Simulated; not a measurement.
# Sm3Pd3Hg3, r2SCAN: a self-consistent calculation at fixed positions

Program: an electronic-structure code (development build), plane waves with its own PAW datasets. The cell is strained, with displaced atoms. It was generated, and needn't be a real material.

## Input

Lengths are in Å, energies in eV and positions fractional. Keys for the starting density, mixing and convergence are left out.

```yaml
crystal:
  lattice:
    - [3.857713, 6.658216, -0.007039]
    - [-3.839325, 6.6476, -0.024674]
    - [0.008816, -0.009154, 3.861491]
  atoms:
    - { symbol: Sm, position: [0.627899, 0.392921, 0.426112], spin: 5.0 }
    - { symbol: Sm, position: [0.351434, 0.004542, 0.558864], spin: 5.0 }
    - { symbol: Sm, position: [0.99915, 0.635948, 0.451803], spin: 5.0 }
    - { symbol: Pd, position: [0.0106, 0.979951, 0.478973], spin: 1.0 }
    - { symbol: Pd, position: [0.299513, 0.338542, 0.060216], spin: 1.0 }
    - { symbol: Pd, position: [0.681466, 0.652861, 0.997115], spin: 1.0 }
    - { symbol: Hg, position: [0.278737, 0.716762, 0.969052] }
    - { symbol: Hg, position: [0.721588, 0.022379, 0.063727] }
    - { symbol: Hg, position: [0.983668, 0.280411, 0.865037] }
kpoints:
  mp_grid: { grid: [3, 3, 5], shift: [0.0, 0.0, 0.5] }
magnetization:
  spin_polarized: true
scf:
  occupations: { method: fermi_dirac, width: 0.0439 }
hamiltonian:
  pseudopotentials: { kind: paw }
  xc: r2scan
basis:
  ecutwfc: 500
```

## Result

- Free energy: -87219.8679 eV per cell, -9691.0964 eV per atom (its zero depends on the PAW datasets)
- Energy extrapolated to zero smearing: -87219.8309 eV per cell
- Valence electrons: 162
- k-points at the start of the run: 23
- Spin: collinear
- Total spin moment of the cell: about 17.7 μB

Electrons near each atom are the smooth valence density's integral over a sphere (radii in Å: Sm 1.40, Pd 1.40, Hg 1.40). The spheres may overlap, only waves up to 11 Å⁻¹ are summed, and the values aren't ionic charges. The spin moments are the program's own, from other spheres that don't overlap.

| Atom | Electrons | Spin moment, μB |
|---|---|---|
| Sm 1 | 13.82 | 5.55 |
| Sm 2 | 13.81 | 5.53 |
| Sm 3 | 13.85 | 5.50 |
| Pd 4 | 17.53 | -0.01 |
| Pd 5 | 17.38 | -0.04 |
| Pd 6 | 17.41 | -0.05 |
| Hg 7 | 18.79 | 0.01 |
| Hg 8 | 18.74 | 0.01 |
| Hg 9 | 18.84 | 0.01 |

Long-wave Fourier components of the smooth valence density, as its integral over the cell times exp(-iG·r), in electrons:

| h k l | d, Å | Re | Im |
|---|---|---|---|
| 1 0 0 | 6.671 | 12.0 | -1.05 |
| 0 1 0 | 6.654 | 2.83 | 0.39 |
| 1 1 0 | 6.653 | 9.26 | -2.39 |
| 0 0 1 | 3.861 | 21.3 | -2.57 |
| 1 -1 0 | 3.849 | 5.64 | 4.78 |
| 2 1 0 | 3.848 | 7.36 | -2.10 |
| 1 2 0 | 3.838 | 7.27 | 14.7 |
| 0 1 -1 | 3.349 | -16.6 | -1.70 |
| 1 1 -1 | 3.347 | -35.1 | 3.85 |
| 1 0 1 | 3.344 | -7.12 | 10.6 |
| 1 0 -1 | 3.340 | -22.9 | -6.12 |
| 2 0 0 | 3.335 | -11.7 | -1.44 |
| 1 1 1 | 3.333 | 12.1 | 1.20 |
| 0 1 1 | 3.331 | -11.9 | 1.65 |

This state isn't known to be the ground state. An open f shell has many self-consistent states, and a run often ends in a higher one.
